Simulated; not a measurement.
# Cs2AgAuCl6, a composed functional: a self-consistent calculation at fixed positions

Program: an electronic-structure code (development build), plane waves with its own PAW datasets. The cell matches entry 1010145 of the Crystallography Open Database, at 1.023 times its volume per atom.

## Input

Lengths are in Å, energies in eV and positions fractional. Keys for the starting density, mixing and convergence are left out.

```yaml
crystal:
  lattice:
    - [0.0, 5.26519327, 5.26519327]
    - [5.26519327, 0.0, 5.26519327]
    - [5.26519327, 5.26519327, 0.0]
  atoms:
    - { symbol: Cs, position: [0.25, 0.25, 0.25] }
    - { symbol: Cs, position: [0.75, 0.75, 0.75] }
    - { symbol: Ag, position: [0.5, 0.5, 0.5] }
    - { symbol: Au, position: [0.0, 0.0, 0.0] }
    - { symbol: Cl, position: [0.76, 0.24, 0.24] }
    - { symbol: Cl, position: [0.24, 0.76, 0.24] }
    - { symbol: Cl, position: [0.24, 0.76, 0.76] }
    - { symbol: Cl, position: [0.76, 0.24, 0.76] }
    - { symbol: Cl, position: [0.24, 0.24, 0.76] }
    - { symbol: Cl, position: [0.76, 0.76, 0.24] }
kpoints:
  mp_grid: { grid: [3, 3, 3], shift: [0.0, 0.0, 0.0] }
magnetization:
  spin_polarized: false
scf:
  occupations: { method: fermi_dirac, width: 0.026 }
  lower_state_search: "off"
hamiltonian:
  pseudopotentials: { kind: paw }
  xc: { exchange: r2scan, correlation: pbesol }
basis:
  ecutwfc: 500
```

## Result

- Free energy: -38713.8983 eV per cell, -3871.3898 eV per atom (its zero depends on the PAW datasets)
- Energy extrapolated to zero smearing: -38713.8819 eV per cell
- Valence electrons: 98
- k-points at the start of the run: 4
- Spin: not polarised

Electrons near each atom are the smooth valence density's integral over a sphere (radii in Å: Cs 1.40, Ag 1.40, Au 1.40, Cl 1.28). The spheres may overlap, only waves up to 11 Å⁻¹ are summed, and the values aren't ionic charges.

| Atom | Electrons |
|---|---|
| Cs 1 | 6.68 |
| Cs 2 | 6.68 |
| Ag 3 | 17.78 |
| Au 4 | 17.65 |
| Cl 5 | 6.21 |
| Cl 6 | 6.21 |
| Cl 7 | 6.21 |
| Cl 8 | 6.21 |
| Cl 9 | 6.21 |
| Cl 10 | 6.21 |

Long-wave Fourier components of the smooth valence density, as the integral over the cell of the density times exp(-iG·r), in electrons:

| h k l | d, Å | Re | Im |
|---|---|---|---|
| 0 0 1 | 6.080 | 1.90 | 0.00 |
| 0 1 0 | 6.080 | 1.90 | 0.00 |
| 1 0 0 | 6.080 | 1.90 | 0.00 |
| 1 1 1 | 6.080 | 1.90 | 0.00 |
| 0 1 1 | 5.265 | 31.5 | 0.00 |
| 1 0 1 | 5.265 | 31.5 | 0.00 |
| 1 1 0 | 5.265 | 31.5 | 0.00 |
| 0 1 -1 | 3.723 | 27.4 | 0.00 |
| 1 0 -1 | 3.723 | 27.4 | 0.00 |
| 1 1 2 | 3.723 | 27.4 | 0.00 |
| 1 2 1 | 3.723 | 27.4 | 0.00 |
| 1 -1 0 | 3.723 | 27.4 | 0.00 |
| 2 1 1 | 3.723 | 27.4 | 0.00 |
| 0 1 2 | 3.175 | -1.42 | 0.00 |

This state isn't known to be the ground state.
